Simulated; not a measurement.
# AuSb2, PBE: a self-consistent calculation at fixed positions

Program: an electronic-structure code (development build), plane waves with its own PAW datasets. The cell is a known structure type with other elements put in, at an estimated volume. It was generated, and needn't be a real material.

## Input

Lengths are in Å, energies in eV and positions fractional. Keys for the starting density, mixing and convergence are left out.

```yaml
crystal:
  lattice:
    - [0.0, 3.176457, 3.176457]
    - [3.176457, 0.0, 3.176457]
    - [3.176457, 3.176457, 0.0]
  atoms:
    - { symbol: Au, position: [0.0, 0.0, 0.0] }
    - { symbol: Sb, position: [0.25, 0.25, 0.25] }
    - { symbol: Sb, position: [0.75, 0.75, 0.75] }
kpoints:
  mp_grid: { grid: [5, 5, 5], shift: [0.0, 0.0, 0.0] }
magnetization:
  spin_polarized: false
scf:
  occupations: { method: fermi_dirac, width: 0.0254 }
  lower_state_search: "off"
hamiltonian:
  pseudopotentials: { kind: paw }
  xc: pbe
basis:
  ecutwfc: 420
```

## Result

- Free energy: -26116.7076 eV per cell, -8705.5692 eV per atom (its zero depends on the PAW datasets)
- Energy extrapolated to zero smearing: -26116.7034 eV per cell
- Valence electrons: 49
- k-points at the start of the run: 10
- Spin: not polarised

Electrons near each atom are the smooth valence density's integral over a sphere (radii in Å: Au 1.40, Sb 1.40). The spheres may overlap, only waves up to 11 Å⁻¹ are summed, and the values aren't ionic charges.

| Atom | Electrons |
|---|---|
| Au 1 | 18.19 |
| Sb 2 | 13.27 |
| Sb 3 | 13.27 |

Long-wave Fourier components of the smooth valence density, as its integral over the cell times exp(-iG·r), in electrons:

| h k l | d, Å | Re | Im |
|---|---|---|---|
| 0 0 1 | 3.668 | 13.6 | 0.00 |
| 0 1 0 | 3.668 | 13.6 | 0.00 |
| 1 0 0 | 3.668 | 13.6 | 0.00 |
| 1 1 1 | 3.668 | 13.6 | 0.00 |
| 0 1 1 | 3.176 | -6.30 | 0.00 |
| 1 0 1 | 3.176 | -6.30 | 0.00 |
| 1 1 0 | 3.176 | -6.30 | 0.00 |
| 0 1 -1 | 2.246 | 21.8 | 0.00 |
| 1 0 -1 | 2.246 | 21.8 | 0.00 |
| 1 1 2 | 2.246 | 21.8 | 0.00 |
| 1 -1 0 | 2.246 | 21.8 | 0.00 |
| 1 2 1 | 2.246 | 21.8 | 0.00 |
| 2 1 1 | 2.246 | 21.8 | 0.00 |
| 0 1 2 | 1.915 | 6.43 | 0.00 |

This state isn't known to be the ground state.
